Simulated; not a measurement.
# Co4VYb, r2SCAN: a self-consistent calculation at fixed positions

Program: an electronic-structure code (development build), plane waves with its own PAW datasets. The cell is a known structure type with other elements put in, at an estimated volume. It was generated, and needn't be a real material.

## Input

Lengths are in Å, energies in eV and positions fractional. Keys for the starting density, mixing and convergence are left out.

```yaml
crystal:
  lattice:
    - [0.0, 3.29005034, 3.29005034]
    - [3.29005034, 0.0, 3.29005034]
    - [3.29005034, 3.29005034, 0.0]
  atoms:
    - { symbol: Co, position: [0.37413, 0.37413, 0.37413] }
    - { symbol: Co, position: [0.87761, 0.37413, 0.37413] }
    - { symbol: Co, position: [0.37413, 0.37413, 0.87761] }
    - { symbol: Co, position: [0.37413, 0.87761, 0.37413] }
    - { symbol: V, position: [0.0, 0.0, 0.0] }
    - { symbol: Yb, position: [0.75, 0.75, 0.75] }
kpoints:
  mp_grid: { grid: [5, 5, 5], shift: [0.0, 0.0, 0.0] }
magnetization:
  spin_polarized: false
scf:
  occupations: { method: fermi_dirac }
  lower_state_search: standard
hamiltonian:
  pseudopotentials: { kind: paw }
  xc: r2scan
basis:
  ecutwfc: 500
```

## Result

- Free energy: -37247.5661 eV per cell, -6207.9277 eV per atom (its zero depends on the PAW datasets)
- Energy extrapolated to zero smearing: -37247.4267 eV per cell
- Valence electrons: 105
- k-points at the start of the run: 10
- Spin: not polarised

Electrons near each atom are the smooth valence density's integral over a sphere (radii in Å: Co 1.39, V 1.40, Yb 1.40). The spheres may overlap, only waves up to 11 Å⁻¹ are summed, and the values aren't ionic charges.

| Atom | Electrons |
|---|---|
| Co 1 | 17.34 |
| Co 2 | 17.34 |
| Co 3 | 17.34 |
| Co 4 | 17.34 |
| V 5 | 12.18 |
| Yb 6 | 22.55 |

Long-wave Fourier components of the smooth valence density, as its integral over the cell times exp(-iG·r), in electrons:

| h k l | d, Å | Re | Im |
|---|---|---|---|
| 0 0 1 | 3.799 | -9.84 | -1.52 |
| 0 1 0 | 3.799 | -9.84 | -1.52 |
| 1 0 0 | 3.799 | -9.84 | -1.52 |
| 1 1 1 | 3.799 | -9.84 | 1.52 |
| 0 1 1 | 3.290 | -9.06 | 0.00 |
| 1 0 1 | 3.290 | -9.06 | 0.00 |
| 1 1 0 | 3.290 | -9.06 | 0.00 |
| 0 1 -1 | 2.326 | 20.3 | 0.00 |
| 1 0 -1 | 2.326 | 20.3 | 0.00 |
| 1 1 2 | 2.326 | 20.3 | 0.00 |
| 1 2 1 | 2.326 | 20.3 | 0.00 |
| 1 -1 0 | 2.326 | 20.3 | 0.00 |
| 2 1 1 | 2.326 | 20.3 | 0.00 |
| 0 1 2 | 1.984 | 19.1 | -25.1 |

This state isn't known to be the ground state.
